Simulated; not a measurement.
# Ge4Cu2Fe4, PBEsol with spin-orbit coupling: a self-consistent calculation at fixed positions

Program: an electronic-structure code (development build), plane waves with its own PAW datasets. The cell is strained, with displaced atoms. It was generated, and needn't be a real material.

## Input

Lengths are in Å, energies in eV and positions fractional. Keys for the starting density, mixing and convergence are left out.

```yaml
crystal:
  lattice:
    - [4.97284, -0.027295, 0.012727]
    - [-0.021768, 3.959906, -0.01544]
    - [0.017327, -0.026357, 6.879662]
  atoms:
    - { symbol: Ge, position: [0.202285, 0.448724, 0.775942] }
    - { symbol: Ge, position: [0.760753, 0.468642, 0.227056] }
    - { symbol: Cu, position: [0.978981, 0.017366, 0.006826] }
    - { symbol: Cu, position: [0.481827, 0.994967, 0.002582] }
    - { symbol: Fe, position: [0.231684, 0.452372, 0.147161] }
    - { symbol: Fe, position: [0.790821, 0.463367, 0.863546] }
    - { symbol: Fe, position: [0.950121, 0.476903, 0.53642] }
    - { symbol: Fe, position: [0.502511, 0.486088, 0.511098] }
    - { symbol: Ge, position: [0.239187, 0.07963, 0.360933] }
    - { symbol: Ge, position: [0.753024, 0.9308, 0.607295] }
kpoints:
  mp_grid: { grid: [4, 5, 3], shift: [0.0, 0.0, 0.5] }
magnetization:
  noncollinear: true
  spin_orbit: true
scf:
  occupations: { method: fermi_dirac, width: 0.1203 }
hamiltonian:
  pseudopotentials: { kind: paw_fr }
  xc: pbesol
basis:
  ecutwfc: 420
```

## Result

- Free energy: -47986.2599 eV per cell, -4798.6260 eV per atom (its zero depends on the PAW datasets)
- Energy extrapolated to zero smearing: -47986.0102 eV per cell
- Valence electrons: 158
- k-points at the start of the run: 31
- Spin: spinor wavefunctions, with every site's spin moment under 0.01 μB

Electrons near each atom are the smooth valence density's integral over a sphere (radii in Å: Ge 1.40, Cu 1.40, Fe 1.40). The spheres may overlap, only waves up to 11 Å⁻¹ are summed, and the values aren't ionic charges.

| Atom | Electrons |
|---|---|
| Ge 1 | 13.62 |
| Ge 2 | 13.20 |
| Cu 3 | 18.98 |
| Cu 4 | 18.63 |
| Fe 5 | 16.19 |
| Fe 6 | 16.20 |
| Fe 7 | 16.84 |
| Fe 8 | 16.28 |
| Ge 9 | 13.30 |
| Ge 10 | 13.43 |

Long-wave Fourier components of the smooth valence density, as its integral over the cell times exp(-iG·r), in electrons:

| h k l | d, Å | Re | Im |
|---|---|---|---|
| 0 0 1 | 6.879 | 10.8 | 0.89 |
| 1 0 0 | 4.973 | 9.85 | 5.00 |
| 1 0 1 | 4.040 | -11.0 | -0.21 |
| 1 0 -1 | 4.021 | 18.9 | -10.0 |
| 0 1 0 | 3.960 | -20.7 | -17.5 |
| 0 1 -1 | 3.443 | 29.4 | 1.48 |
| 0 0 2 | 3.440 | 29.6 | -8.27 |
| 0 1 1 | 3.420 | 17.9 | -8.47 |
| 1 -1 0 | 3.114 | 3.62 | 1.18 |
| 1 1 0 | 3.081 | -16.4 | -8.86 |
| 1 -1 1 | 2.847 | -22.4 | -2.34 |
| 1 0 2 | 2.836 | -1.54 | 7.12 |
| 1 -1 -1 | 2.827 | 3.03 | 10.5 |
| 1 0 -2 | 2.822 | -9.77 | 9.45 |

A later search on this cell and these settings reached a state 20 meV per atom lower, so the state above isn't the ground state.
